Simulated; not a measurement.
# Rh4Li4O8F, a composed functional: a self-consistent calculation at fixed positions

Program: an electronic-structure code (development build), plane waves with its own PAW datasets. The cell is a crystal's, with a point defect. It was generated, and needn't be a real material.

## Input

Lengths are in Å, energies in eV and positions fractional. Keys for the starting density, mixing and convergence are left out.

```yaml
crystal:
  lattice:
    - [6.487262, 0.124868, 0.118261]
    - [-3.135492, 5.405282, 0.07402]
    - [-1.510463, 1.001405, 4.955602]
  atoms:
    - { symbol: Rh, position: [0.99775, 0.007838, 0.988183] }
    - { symbol: Rh, position: [0.003692, 0.51173, 0.00901] }
    - { symbol: Rh, position: [0.495694, 0.023779, 0.981311] }
    - { symbol: Rh, position: [0.488705, 0.497335, 0.007181] }
    - { symbol: Li, position: [0.254635, 0.259734, 0.500225] }
    - { symbol: Li, position: [0.266688, 0.744678, 0.503585] }
    - { symbol: Li, position: [0.750726, 0.248244, 0.48031] }
    - { symbol: Li, position: [0.738334, 0.727538, 0.492535] }
    - { symbol: O, position: [0.144341, 0.393828, 0.755413] }
    - { symbol: O, position: [0.118143, 0.871092, 0.770065] }
    - { symbol: O, position: [0.621686, 0.371369, 0.748713] }
    - { symbol: O, position: [0.624492, 0.877085, 0.74717] }
    - { symbol: O, position: [0.394328, 0.130063, 0.274941] }
    - { symbol: O, position: [0.382029, 0.627988, 0.260704] }
    - { symbol: O, position: [0.892469, 0.136097, 0.245357] }
    - { symbol: O, position: [0.889764, 0.619058, 0.233058] }
    - { symbol: F, position: [0.70758, 0.831831, 0.144622] }
kpoints:
  mp_grid: { grid: [3, 4, 4], shift: [0.5, 0.0, 0.5] }
magnetization:
  spin_polarized: false
scf:
  occupations: { method: fermi_dirac }
  lower_state_search: "off"
hamiltonian:
  pseudopotentials: { kind: paw }
  xc: { exchange: { slater: 0.21, rpw86: 0.79 }, correlation: lda }
basis:
  ecutwfc: 420
```

## Result

- Free energy: -32048.3717 eV per cell, -1885.1983 eV per atom (its zero depends on the PAW datasets)
- Energy extrapolated to zero smearing: -32048.2248 eV per cell
- Valence electrons: 135
- k-points at the start of the run: 24
- Spin: not polarised

Electrons near each atom are the smooth valence density's integral over a sphere (radii in Å: Rh 1.40, Li 1.40, O 0.95, F 0.96). The spheres may overlap, only waves up to 11 Å⁻¹ are summed, and the values aren't ionic charges.

| Atom | Electrons |
|---|---|
| Rh 1 | 16.25 |
| Rh 2 | 16.25 |
| Rh 3 | 16.13 |
| Rh 4 | 16.09 |
| Li 5 | 2.97 |
| Li 6 | 3.01 |
| Li 7 | 2.96 |
| Li 8 | 3.64 |
| O 9 | 5.59 |
| O 10 | 5.60 |
| O 11 | 5.60 |
| O 12 | 5.57 |
| O 13 | 5.57 |
| O 14 | 5.58 |
| O 15 | 5.60 |
| O 16 | 5.63 |
| F 17 | 6.95 |

Long-wave Fourier components of the smooth valence density, as its integral over the cell times exp(-iG·r), in electrons:

| h k l | d, Å | Re | Im |
|---|---|---|---|
| 1 0 0 | 5.625 | -2.50 | 4.16 |
| 0 1 0 | 5.325 | 1.59 | 3.52 |
| 1 -1 0 | 5.155 | 3.88 | 3.34 |
| 0 0 1 | 4.956 | 50.4 | -4.10 |
| 1 -1 -1 | 4.400 | -0.83 | 3.39 |
| 0 1 1 | 4.121 | 5.18 | 3.85 |
| 1 0 -1 | 3.993 | -3.50 | 2.77 |
| 1 0 1 | 3.494 | 6.47 | 2.62 |
| 0 1 -1 | 3.278 | -1.65 | 1.06 |
| 1 1 0 | 3.226 | -5.27 | 5.57 |
| 2 -1 0 | 3.113 | -3.68 | 3.71 |
| 1 -1 1 | 3.086 | 5.74 | -2.07 |
| 2 -1 -1 | 3.048 | -5.76 | -5.10 |
| 1 -2 -1 | 3.000 | 2.99 | 2.87 |

This state isn't known to be the ground state.
